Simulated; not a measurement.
# RbSiSc3, r2SCAN0: a self-consistent calculation at fixed positions

Program: an electronic-structure code (development build), plane waves with its own PAW datasets. The cell is a known structure type with other elements put in, at an estimated volume. It was generated, and needn't be a real material.

## Input

Lengths are in Å, energies in eV and positions fractional. Keys for the starting density, mixing and convergence are left out.

```yaml
crystal:
  lattice:
    - [4.961639, 0.0, 0.0]
    - [0.0, 4.961639, 0.0]
    - [0.0, 0.0, 4.961639]
  atoms:
    - { symbol: Rb, position: [0.0, 0.0, 0.0] }
    - { symbol: Si, position: [0.5, 0.5, 0.5] }
    - { symbol: Sc, position: [0.0, 0.5, 0.5] }
    - { symbol: Sc, position: [0.5, 0.0, 0.5] }
    - { symbol: Sc, position: [0.5, 0.5, 0.0] }
kpoints:
  mp_grid: { grid: [2, 2, 2], shift: [0, 0, 0] }
magnetization:
  spin_polarized: false
scf:
  occupations: { method: fermi_dirac, width: 0.1417 }
hamiltonian:
  pseudopotentials: { kind: paw }
  xc: r2scan0
basis:
  ecutwfc: 500
```

## Result

The hybrid ran on the mesh above. Its free energy and density were then corrected to a 4×4×4 mesh, by adding the change that an r2SCAN run showed between the two meshes.

- Free energy: -10333.3003 eV per cell, -2066.6601 eV per atom (its zero depends on the PAW datasets)
- Valence electrons: 46
- k-points at the start of the run: 4
- Spin: not polarised

Electrons near each atom are the smooth valence density's integral over a sphere (radii in Å: Rb 1.40, Si 1.40, Sc 1.40). The spheres may overlap, only waves up to 11 Å⁻¹ are summed, and the values aren't ionic charges.

| Atom | Electrons |
|---|---|
| Rb 1 | 7.57 |
| Si 2 | 3.95 |
| Sc 3 | 9.54 |
| Sc 4 | 9.54 |
| Sc 5 | 9.54 |

Long-wave Fourier components of the smooth valence density, as its integral over the cell times exp(-iG·r), in electrons:

| h k l | d, Å | Re | Im |
|---|---|---|---|
| 0 0 1 | 4.962 | -4.85 | 0.00 |
| 0 1 0 | 4.962 | -4.85 | 0.00 |
| 1 0 0 | 4.962 | -4.85 | 0.00 |
| 0 1 1 | 3.508 | -0.37 | 0.00 |
| 0 1 -1 | 3.508 | -0.37 | 0.00 |
| 1 0 1 | 3.508 | -0.37 | 0.00 |
| 1 0 -1 | 3.508 | -0.37 | 0.00 |
| 1 1 0 | 3.508 | -0.37 | 0.00 |
| 1 -1 0 | 3.508 | -0.37 | 0.00 |
| 1 1 1 | 2.865 | 20.8 | 0.00 |
| 1 1 -1 | 2.865 | 20.8 | 0.00 |
| 1 -1 1 | 2.865 | 20.8 | 0.00 |
| 1 -1 -1 | 2.865 | 20.8 | 0.00 |
| 0 0 2 | 2.481 | 19.4 | 0.00 |

This state isn't known to be the ground state.
